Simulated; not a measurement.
# CdCl2, a composed functional: a self-consistent calculation at fixed positions

Program: an electronic-structure code (development build), plane waves with its own PAW datasets. The cell matches entry 1011332 of the Crystallography Open Database, at 1.032 times its volume per atom.

## Input

Lengths are in Å, energies in eV and positions fractional. Keys for the starting density, mixing and convergence are left out.

```yaml
crystal:
  lattice:
    - [6.29486023, 0.0, 0.0]
    - [5.09071308, 3.70269135, 0.0]
    - [5.09071308, 1.65554824, 3.31196543]
  atoms:
    - { symbol: Cd, position: [0.0, 0.0, 0.0] }
    - { symbol: Cl, position: [0.25, 0.25, 0.25] }
    - { symbol: Cl, position: [0.75, 0.75, 0.75] }
kpoints:
  mp_grid: { grid: [5, 5, 5], shift: [0.5, 0.5, 0.5] }
magnetization:
  spin_polarized: false
scf:
  occupations: { method: fermi_dirac, width: 0.0275 }
  lower_state_search: "off"
hamiltonian:
  pseudopotentials: { kind: paw }
  xc: { exchange: b88, correlation: pbe }
basis:
  ecutwfc: 420
```

## Result

- Free energy: -10443.0830 eV per cell, -3481.0277 eV per atom (its zero depends on the PAW datasets)
- Energy extrapolated to zero smearing: -10443.0830 eV per cell
- Valence electrons: 34
- k-points at the start of the run: 19
- Spin: not polarised

Electrons near each atom are the smooth valence density's integral over a sphere (radii in Å: Cd 1.40, Cl 1.28). The spheres may overlap, only waves up to 11 Å⁻¹ are summed, and the values aren't ionic charges.

| Atom | Electrons |
|---|---|
| Cd 1 | 18.54 |
| Cl 2 | 6.19 |
| Cl 3 | 6.19 |

Long-wave Fourier components of the smooth valence density, as its integral over the cell times exp(-iG·r), in electrons:

| h k l | d, Å | Re | Im |
|---|---|---|---|
| 1 1 1 | 5.880 | 17.6 | 0.00 |
| 0 1 0 | 3.312 | 14.2 | 0.00 |
| 1 0 0 | 3.312 | 14.2 | 0.00 |
| 0 0 1 | 3.312 | 14.2 | 0.00 |
| 0 1 1 | 3.150 | 6.33 | 0.00 |
| 1 0 1 | 3.150 | 6.33 | 0.00 |
| 1 1 0 | 3.150 | 6.33 | 0.00 |
| 2 2 2 | 2.940 | 6.50 | 0.00 |
| 1 2 1 | 2.679 | 18.3 | 0.00 |
| 1 1 2 | 2.679 | 18.3 | 0.00 |
| 2 1 1 | 2.679 | 18.3 | 0.00 |
| 1 2 2 | 2.438 | 11.4 | 0.00 |
| 2 2 1 | 2.438 | 11.4 | 0.00 |
| 2 1 2 | 2.438 | 11.4 | 0.00 |

This state isn't known to be the ground state.
